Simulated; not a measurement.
# Sr4Zn4As6, a composed functional: a self-consistent calculation at fixed positions

Program: an electronic-structure code (development build), plane waves with its own PAW datasets. The cell is strained, with displaced atoms. It was generated, and needn't be a real material.

## Input

Lengths are in Å, energies in eV and positions fractional. Keys for the starting density, mixing and convergence are left out.

```yaml
crystal:
  lattice:
    - [0.127481, 4.186538, 0.028316]
    - [7.554824, -1.851569, -0.036032]
    - [-0.881472, 1.998622, -9.948593]
  atoms:
    - { symbol: Sr, position: [0.310726, 0.887452, 0.326815] }
    - { symbol: Sr, position: [0.708106, 0.135229, 0.685197] }
    - { symbol: Sr, position: [0.371995, 0.726836, 0.948252] }
    - { symbol: Sr, position: [0.585422, 0.261871, 0.057591] }
    - { symbol: Zn, position: [0.081283, 0.746077, 0.677446] }
    - { symbol: Zn, position: [0.954097, 0.254678, 0.322227] }
    - { symbol: Zn, position: [0.425296, 0.47065, 0.641486] }
    - { symbol: Zn, position: [0.60127, 0.53355, 0.353127] }
    - { symbol: As, position: [0.121978, 0.010339, 0.882424] }
    - { symbol: As, position: [0.887356, 0.97258, 0.126451] }
    - { symbol: As, position: [0.15062, 0.497658, 0.200868] }
    - { symbol: As, position: [0.859696, 0.473973, 0.806091] }
    - { symbol: As, position: [0.421605, 0.254642, 0.444593] }
    - { symbol: As, position: [0.595288, 0.759278, 0.539448] }
kpoints:
  mp_grid: { grid: [5, 3, 2], shift: [0.0, 0.0, 0.0] }
magnetization:
  spin_polarized: false
scf:
  occupations: { method: fermi_dirac, width: 0.0255 }
  lower_state_search: "off"
hamiltonian:
  pseudopotentials: { kind: paw }
  xc: { exchange: pbe, correlation: pbe }
basis:
  ecutwfc: 420
```

## Result

- Free energy: -56598.8046 eV per cell, -4042.7718 eV per atom (its zero depends on the PAW datasets)
- Energy extrapolated to zero smearing: -56598.8036 eV per cell
- Valence electrons: 178
- k-points at the start of the run: 16
- Spin: not polarised

Electrons near each atom are the smooth valence density's integral over a sphere (radii in Å: Sr 1.40, Zn 1.40, As 1.40). The spheres may overlap, only waves up to 11 Å⁻¹ are summed, and the values aren't ionic charges.

| Atom | Electrons |
|---|---|
| Sr 1 | 8.13 |
| Sr 2 | 8.14 |
| Sr 3 | 8.13 |
| Sr 4 | 8.12 |
| Zn 5 | 11.34 |
| Zn 6 | 11.54 |
| Zn 7 | 11.33 |
| Zn 8 | 11.44 |
| As 9 | 14.17 |
| As 10 | 14.15 |
| As 11 | 14.32 |
| As 12 | 14.23 |
| As 13 | 14.37 |
| As 14 | 14.30 |

Long-wave Fourier components of the smooth valence density, as its integral over the cell times exp(-iG·r), in electrons:

| h k l | d, Å | Re | Im |
|---|---|---|---|
| 0 0 1 | 9.965 | -12.4 | -2.45 |
| 0 1 0 | 7.576 | -12.0 | -1.66 |
| 0 1 -1 | 6.314 | 32.2 | -0.15 |
| 0 1 1 | 5.783 | 1.91 | -0.53 |
| 0 0 2 | 4.982 | -13.8 | 3.04 |
| 0 1 -2 | 4.348 | 4.29 | 4.31 |
| 1 0 0 | 4.040 | -0.49 | -1.59 |
| 0 1 2 | 3.999 | 32.5 | 3.49 |
| 1 0 1 | 3.981 | 27.9 | -1.66 |
| 1 -1 1 | 3.900 | 10.0 | -6.83 |
| 1 -1 0 | 3.884 | 8.01 | -0.94 |
| 0 2 0 | 3.788 | 9.12 | 7.27 |
| 0 2 -1 | 3.653 | 24.9 | 0.98 |
| 1 0 -1 | 3.545 | 33.3 | -2.97 |

This state isn't known to be the ground state.
